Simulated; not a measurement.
# Pd2Cu2As2Zn4, PBE0: a self-consistent calculation at fixed positions

Program: an electronic-structure code (development build), plane waves with its own PAW datasets. The cell is a known structure type with other elements put in, at an estimated volume. It was generated, and needn't be a real material.

## Input

Lengths are in Å, energies in eV and positions fractional. Keys for the starting density, mixing and convergence are left out.

```yaml
crystal:
  lattice:
    - [3.499199, 0.0, 0.0]
    - [1.7496, -7.395272, 0.0]
    - [0.0, 0.0, -5.451894]
  atoms:
    - { symbol: Pd, position: [0.233, 0.64, 0.75] }
    - { symbol: Pd, position: [0.873, 0.36, 0.25] }
    - { symbol: Cu, position: [0.506, 0.092, 0.751] }
    - { symbol: Cu, position: [0.598, 0.908, 0.251] }
    - { symbol: As, position: [0.282, 0.54, 0.133] }
    - { symbol: As, position: [0.822, 0.46, 0.633] }
    - { symbol: Zn, position: [0.466, 0.168, 0.35] }
    - { symbol: Zn, position: [0.634, 0.832, 0.85] }
    - { symbol: Zn, position: [0.166, 0.768, 0.35] }
    - { symbol: Zn, position: [0.934, 0.232, 0.85] }
kpoints:
  mp_grid: { grid: [4, 2, 2], shift: [0, 0, 0] }
magnetization:
  spin_polarized: false
scf:
  occupations: { method: gaussian, width: 0.0582 }
hamiltonian:
  pseudopotentials: { kind: paw }
  xc: pbe0
basis:
  ecutwfc: 420
```

## Result

The hybrid ran on the mesh above. Its free energy and density were then corrected to a 5×3×4 mesh, by adding the change that a PBE run showed between the two meshes.

- Free energy: -50178.2863 eV per cell, -5017.8286 eV per atom (its zero depends on the PAW datasets)
- Valence electrons: 152
- k-points at the start of the run: 12
- Spin: not polarised

Electrons near each atom are the smooth valence density's integral over a sphere (radii in Å: Pd 1.40, Cu 1.40, As 1.40, Zn 1.40). The spheres may overlap, only waves up to 11 Å⁻¹ are summed, and the values aren't ionic charges.

| Atom | Electrons |
|---|---|
| Pd 1 | 18.17 |
| Pd 2 | 18.17 |
| Cu 3 | 19.31 |
| Cu 4 | 19.31 |
| As 5 | 14.94 |
| As 6 | 14.95 |
| Zn 7 | 12.05 |
| Zn 8 | 12.05 |
| Zn 9 | 12.27 |
| Zn 10 | 12.27 |

Long-wave Fourier components of the smooth valence density, as its integral over the cell times exp(-iG·r), in electrons:

| h k l | d, Å | Re | Im |
|---|---|---|---|
| 0 1 0 | 7.395 | -4.22 | 0.00 |
| 0 1 1 | 4.388 | 2.30 | 2.50 |
| 0 1 -1 | 4.388 | -2.30 | 2.50 |
| 0 2 0 | 3.698 | -0.20 | 0.00 |
| 1 0 0 | 3.405 | -17.1 | 5.70 |
| 1 1 0 | 3.405 | -17.1 | 5.70 |
| 0 2 1 | 3.060 | 34.1 | -0.38 |
| 0 2 -1 | 3.060 | -34.1 | -0.38 |
| 1 0 1 | 2.888 | -2.13 | -1.47 |
| 1 0 -1 | 2.888 | 0.73 | -1.74 |
| 1 1 1 | 2.888 | 2.12 | 1.45 |
| 1 1 -1 | 2.888 | -0.73 | 1.72 |
| 1 2 0 | 2.853 | -53.6 | 18.2 |
| 1 -1 0 | 2.853 | -53.6 | 18.2 |

This state isn't known to be the ground state.
